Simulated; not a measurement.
# O12Na8Ge4Cl, r2SCAN: a self-consistent calculation at fixed positions

Program: an electronic-structure code (development build), plane waves with its own PAW datasets. The cell is a crystal's, with a point defect. It was generated, and needn't be a real material.

## Input

Lengths are in Å, energies in eV and positions fractional. Keys for the starting density, mixing and convergence are left out.

```yaml
crystal:
  lattice:
    - [6.197203, -0.091413, 0.115349]
    - [3.178459, -5.763586, 0.086235]
    - [-0.182404, 0.051698, -10.143782]
  atoms:
    - { symbol: O, position: [0.44272, 0.708987, 0.980909] }
    - { symbol: O, position: [0.446707, 0.730809, 0.518678] }
    - { symbol: O, position: [0.568731, 0.285589, 0.242175] }
    - { symbol: O, position: [0.575295, 0.288371, 0.755579] }
    - { symbol: O, position: [0.862563, 0.709802, 0.251442] }
    - { symbol: O, position: [0.892872, 0.686673, 0.740288] }
    - { symbol: O, position: [0.135044, 0.272012, 0.996835] }
    - { symbol: O, position: [0.137192, 0.279366, 0.489062] }
    - { symbol: Na, position: [0.526588, 0.645954, 0.204508] }
    - { symbol: Na, position: [0.52295, 0.637013, 0.728219] }
    - { symbol: Na, position: [0.518816, 0.317279, 0.482328] }
    - { symbol: Na, position: [0.478929, 0.407057, 0.986524] }
    - { symbol: Na, position: [0.825945, 0.657778, 0.469466] }
    - { symbol: Na, position: [0.860178, 0.63831, 0.953689] }
    - { symbol: Na, position: [0.159326, 0.344181, 0.238963] }
    - { symbol: Na, position: [0.168531, 0.332485, 0.712802] }
    - { symbol: Ge, position: [0.126264, 0.024429, 0.424938] }
    - { symbol: Ge, position: [0.145154, 0.021386, 0.929968] }
    - { symbol: Ge, position: [0.872234, 0.018817, 0.183079] }
    - { symbol: Ge, position: [0.861003, 0.989807, 0.672616] }
    - { symbol: O, position: [0.141386, 0.002535, 0.252333] }
    - { symbol: O, position: [0.168057, 0.974195, 0.76188] }
    - { symbol: O, position: [0.880392, 0.002387, 0.998823] }
    - { symbol: O, position: [0.863269, 0.012536, 0.487319] }
    - { symbol: Cl, position: [0.398198, 0.027608, 0.081602] }
kpoints:
  mp_grid: { grid: [4, 3, 2], shift: [0.0, 0.5, 0.5] }
magnetization:
  spin_polarized: false
scf:
  occupations: { method: fermi_dirac }
  lower_state_search: "off"
hamiltonian:
  pseudopotentials: { kind: paw }
  xc: r2scan
basis:
  ecutwfc: 500
```

## Result

- Free energy: -37027.2974 eV per cell, -1481.0919 eV per atom (its zero depends on the PAW datasets)
- Energy extrapolated to zero smearing: -37027.2191 eV per cell
- Valence electrons: 207
- k-points at the start of the run: 12
- Spin: not polarised

Electrons near each atom are the smooth valence density's integral over a sphere (radii in Å: O 0.95, Na 1.40, Ge 1.40, Cl 1.28). The spheres may overlap, only waves up to 11 Å⁻¹ are summed, and the values aren't ionic charges.

| Atom | Electrons |
|---|---|
| O 1 | 5.70 |
| O 2 | 5.52 |
| O 3 | 5.60 |
| O 4 | 5.53 |
| O 5 | 5.53 |
| O 6 | 5.58 |
| O 7 | 5.80 |
| O 8 | 5.67 |
| Na 9 | 8.45 |
| Na 10 | 8.53 |
| Na 11 | 8.43 |
| Na 12 | 8.71 |
| Na 13 | 8.47 |
| Na 14 | 8.44 |
| Na 15 | 8.52 |
| Na 16 | 8.49 |
| Ge 17 | 14.08 |
| Ge 18 | 14.65 |
| Ge 19 | 13.75 |
| Ge 20 | 13.09 |
| O 21 | 5.88 |
| O 22 | 5.77 |
| O 23 | 5.71 |
| O 24 | 5.76 |
| Cl 25 | 6.61 |

Long-wave Fourier components of the smooth valence density, as the integral over the cell of the density times exp(-iG·r), in electrons:

| h k l | d, Å | Re | Im |
|---|---|---|---|
| 0 0 1 | 10.138 | 5.19 | -2.61 |
| 0 1 0 | 5.716 | 27.7 | -4.93 |
| 1 1 0 | 5.511 | 18.8 | -10.5 |
| 1 0 0 | 5.381 | 20.8 | -2.27 |
| 0 0 2 | 5.069 | 2.68 | -3.03 |
| 0 1 -1 | 4.999 | 5.65 | 7.56 |
| 0 1 1 | 4.959 | -5.40 | -3.37 |
| 1 1 -1 | 4.918 | 2.55 | -6.89 |
| 1 0 -1 | 4.808 | -5.31 | -5.98 |
| 1 1 1 | 4.769 | 0.12 | -5.00 |
| 1 0 1 | 4.700 | -5.22 | -7.46 |
| 0 1 -2 | 3.810 | 3.09 | 0.47 |
| 1 1 -2 | 3.801 | -18.6 | -10.8 |
| 0 1 2 | 3.775 | 3.59 | -3.56 |

This state isn't known to be the ground state.
